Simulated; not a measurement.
# O4Cr2H2, PBE with spin-orbit coupling: a self-consistent calculation at fixed positions

Program: an electronic-structure code (development build), plane waves with its own PAW datasets. The cell is a known structure type with other elements put in, at an estimated volume. It was generated, and needn't be a real material.

## Input

Lengths are in Å, energies in eV and positions fractional. Keys for the starting density, mixing and convergence are left out.

```yaml
crystal:
  lattice:
    - [3.07293778, 0.0, 0.0]
    - [1.53646889, -6.23566855, 0.0]
    - [0.0, 0.0, -3.86112617]
  atoms:
    - { symbol: O, position: [0.074, 0.852, 0.718] }
    - { symbol: O, position: [0.926, 0.148, 0.218] }
    - { symbol: O, position: [0.294, 0.412, 0.736] }
    - { symbol: O, position: [0.706, 0.588, 0.236] }
    - { symbol: Cr, position: [0.678, 0.644, 0.75], spin: 3, spin_axis: [0.0, 0.0, -1.0] }
    - { symbol: Cr, position: [0.322, 0.356, 0.25], spin: 3, spin_axis: [0.0, 0.0, -1.0] }
    - { symbol: H, position: [0.523, 0.954, 0.542] }
    - { symbol: H, position: [0.477, 0.046, 0.042] }
kpoints:
  mp_grid: { grid: [6, 3, 5], shift: [0.0, 0.5, 0.0] }
magnetization:
  noncollinear: true
  spin_orbit: true
scf:
  occupations: { method: gaussian, width: 0.2836 }
hamiltonian:
  pseudopotentials: { kind: paw_fr }
  xc: pbe
basis:
  ecutwfc: 420
```

## Result

- Free energy: -9053.1063 eV per cell, -1131.6383 eV per atom (its zero depends on the PAW datasets)
- Energy extrapolated to zero smearing: -9053.0379 eV per cell
- Valence electrons: 54
- k-points at the start of the run: 50
- Spin: spinor wavefunctions
- Total spin moment of the cell: about (0.0, 0.0, -5.7) μB

Electrons near each atom are the smooth valence density's integral over a sphere (radii in Å: O 0.95, Cr 1.40, H 0.66). The spheres may overlap, only waves up to 11 Å⁻¹ are summed, and the values aren't ionic charges. The spin moments are the program's own, under a smooth weight round each atom that overlaps its neighbours', so an atom can show some of a neighbour's spin and they needn't add up to the total.

| Atom | Electrons | Spin moment (x, y, z), μB |
|---|---|---|
| O 1 | 5.52 | 0.00, 0.00, -0.25 |
| O 2 | 5.52 | 0.00, 0.00, -0.25 |
| O 3 | 5.71 | 0.00, 0.00, -0.39 |
| O 4 | 5.71 | 0.00, 0.00, -0.39 |
| Cr 5 | 13.89 | 0.00, 0.00, -2.42 |
| Cr 6 | 13.89 | 0.00, 0.00, -2.42 |
| H 7 | 0.40 | 0.00, 0.00, -0.18 |
| H 8 | 0.40 | 0.00, 0.00, -0.18 |

Long-wave Fourier components of the smooth valence density, as the integral over the cell of the density times exp(-iG·r), in electrons:

| h k l | d, Å | Re | Im |
|---|---|---|---|
| 0 1 0 | 6.236 | -16.5 | 0.00 |
| 0 1 1 | 3.283 | -17.8 | -1.38 |
| 0 1 -1 | 3.283 | 17.8 | -1.38 |
| 0 2 0 | 3.118 | -2.13 | 0.00 |
| 1 0 0 | 2.984 | -3.48 | 0.00 |
| 1 1 0 | 2.984 | -3.47 | 0.00 |
| 1 2 0 | 2.471 | 22.1 | 0.00 |
| 1 -1 0 | 2.471 | 22.1 | 0.00 |
| 0 2 1 | 2.426 | 1.68 | -2.43 |
| 0 2 -1 | 2.426 | -1.68 | -2.43 |
| 1 0 1 | 2.361 | -3.79 | 1.16 |
| 1 0 -1 | 2.361 | 3.79 | 1.16 |
| 1 1 1 | 2.361 | 3.79 | -1.16 |
| 1 1 -1 | 2.361 | -3.79 | -1.16 |

This state isn't known to be the ground state.
